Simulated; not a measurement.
# HgCl2, a composed functional: a self-consistent calculation at fixed positions

Program: an electronic-structure code (development build), plane waves with its own PAW datasets. The cell is a known structure type with other elements put in, at an estimated volume, with no exact symmetry. It was generated, and needn't be a real material.

## Input

Lengths are in Å, energies in eV and positions fractional. Keys for the starting density, mixing and convergence are left out.

```yaml
crystal:
  lattice:
    - [3.8690532, -0.0993022, 0.07090902]
    - [-2.02052437, 3.46830996, -0.08907305]
    - [0.17026755, -2.37771074, 6.40507334]
  atoms:
    - { symbol: Hg, position: [0.931352, 0.962026, 0.009412] }
    - { symbol: Cl, position: [0.199515, 0.435891, 0.690405] }
    - { symbol: Cl, position: [0.660761, 0.473588, 0.274339] }
kpoints:
  mp_grid: { grid: [6, 6, 3], shift: [0.0, 0.5, 0.0] }
magnetization:
  spin_polarized: false
scf:
  occupations: { method: fermi_dirac, width: 0.0255 }
  lower_state_search: "off"
hamiltonian:
  pseudopotentials: { kind: paw }
  xc: { exchange: { rpbe: 0.65, pbe: 0.35 }, correlation: pbe }
basis:
  ecutwfc: 420
```

## Result

- Free energy: -15987.9127 eV per cell, -5329.3042 eV per atom (its zero depends on the PAW datasets)
- Energy extrapolated to zero smearing: -15987.9127 eV per cell
- Valence electrons: 34
- k-points at the start of the run: 54
- Spin: not polarised

Electrons near each atom are the smooth valence density's integral over a sphere (radii in Å: Hg 1.40, Cl 1.28). The spheres may overlap, only waves up to 11 Å⁻¹ are summed, and the values aren't ionic charges.

| Atom | Electrons |
|---|---|
| Hg 1 | 18.26 |
| Cl 2 | 6.05 |
| Cl 3 | 6.09 |

Long-wave Fourier components of the smooth valence density, as the integral over the cell of the density times exp(-iG·r), in electrons:

| h k l | d, Å | Re | Im |
|---|---|---|---|
| 0 0 1 | 6.364 | 14.5 | -1.32 |
| 0 1 -1 | 3.378 | 14.1 | 4.19 |
| 1 -1 0 | 3.356 | 15.1 | 2.89 |
| 1 -1 1 | 3.282 | 5.68 | -0.28 |
| 1 0 0 | 3.253 | 11.2 | 5.12 |
| 0 1 0 | 3.185 | 5.51 | 0.98 |
| 0 0 2 | 3.182 | 6.51 | -3.03 |
| 1 0 -1 | 3.098 | 4.90 | 3.86 |
| 0 1 -2 | 2.817 | 16.9 | 4.51 |
| 1 -1 -1 | 2.730 | 16.4 | 3.11 |
| 1 0 1 | 2.730 | 15.8 | 7.30 |
| 1 -1 2 | 2.615 | 12.4 | 1.35 |
| 0 1 1 | 2.508 | 12.0 | 2.58 |
| 1 0 -2 | 2.475 | 11.7 | 6.06 |

This state isn't known to be the ground state.
